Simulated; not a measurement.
# CaAu2Ga2, a composed functional: a self-consistent calculation at fixed positions

Program: an electronic-structure code (development build), plane waves with its own PAW datasets. The cell is a known structure type with other elements put in, at an estimated volume. It was generated, and needn't be a real material.

## Input

Lengths are in Å, energies in eV and positions fractional. Keys for the starting density, mixing and convergence are left out.

```yaml
crystal:
  lattice:
    - [0.0, 4.418971, 0.0]
    - [4.418971, 0.0, 0.0]
    - [2.209485, 2.209485, -5.124779]
  atoms:
    - { symbol: Ca, position: [0.0, 0.0, 0.0] }
    - { symbol: Au, position: [0.75, 0.25, 0.5] }
    - { symbol: Au, position: [0.25, 0.75, 0.5] }
    - { symbol: Ga, position: [0.362, 0.362, 0.276] }
    - { symbol: Ga, position: [0.638, 0.638, 0.724] }
kpoints:
  mp_grid: { grid: [5, 5, 4], shift: [0.5, 0.5, 0.0] }
magnetization:
  spin_polarized: false
scf:
  occupations: { method: fermi_dirac }
  lower_state_search: "off"
hamiltonian:
  pseudopotentials: { kind: paw }
  xc: { exchange: r2scan, correlation: pbe }
basis:
  ecutwfc: 500
```

## Result

- Free energy: -35726.7992 eV per cell, -7145.3598 eV per atom (its zero depends on the PAW datasets)
- Energy extrapolated to zero smearing: -35726.7612 eV per cell
- Valence electrons: 74
- k-points at the start of the run: 33
- Spin: not polarised

Electrons near each atom are the smooth valence density's integral over a sphere (radii in Å: Ca 1.40, Au 1.40, Ga 1.40). The spheres may overlap, only waves up to 11 Å⁻¹ are summed, and the values aren't ionic charges.

| Atom | Electrons |
|---|---|
| Ca 1 | 8.33 |
| Au 2 | 18.08 |
| Au 3 | 18.08 |
| Ga 4 | 12.33 |
| Ga 5 | 12.33 |

Long-wave Fourier components of the smooth valence density, as its integral over the cell times exp(-iG·r), in electrons:

| h k l | d, Å | Re | Im |
|---|---|---|---|
| 0 0 1 | 5.125 | -27.8 | 0.00 |
| 0 1 0 | 4.058 | -6.66 | 0.00 |
| 1 0 0 | 4.058 | -6.66 | 0.00 |
| 0 1 1 | 4.058 | -6.67 | 0.00 |
| 1 0 1 | 4.058 | -6.67 | 0.00 |
| 1 -1 0 | 3.125 | -0.02 | 0.00 |
| 0 1 2 | 2.703 | 19.7 | 0.00 |
| 0 1 -1 | 2.703 | 19.7 | 0.00 |
| 1 0 2 | 2.703 | 19.7 | 0.00 |
| 1 0 -1 | 2.703 | 19.7 | 0.00 |
| 1 1 2 | 2.668 | 23.2 | 0.00 |
| 1 -1 1 | 2.668 | 23.2 | 0.00 |
| 1 -1 -1 | 2.668 | 23.2 | 0.00 |
| 1 1 0 | 2.668 | 23.2 | 0.00 |

This state isn't known to be the ground state.
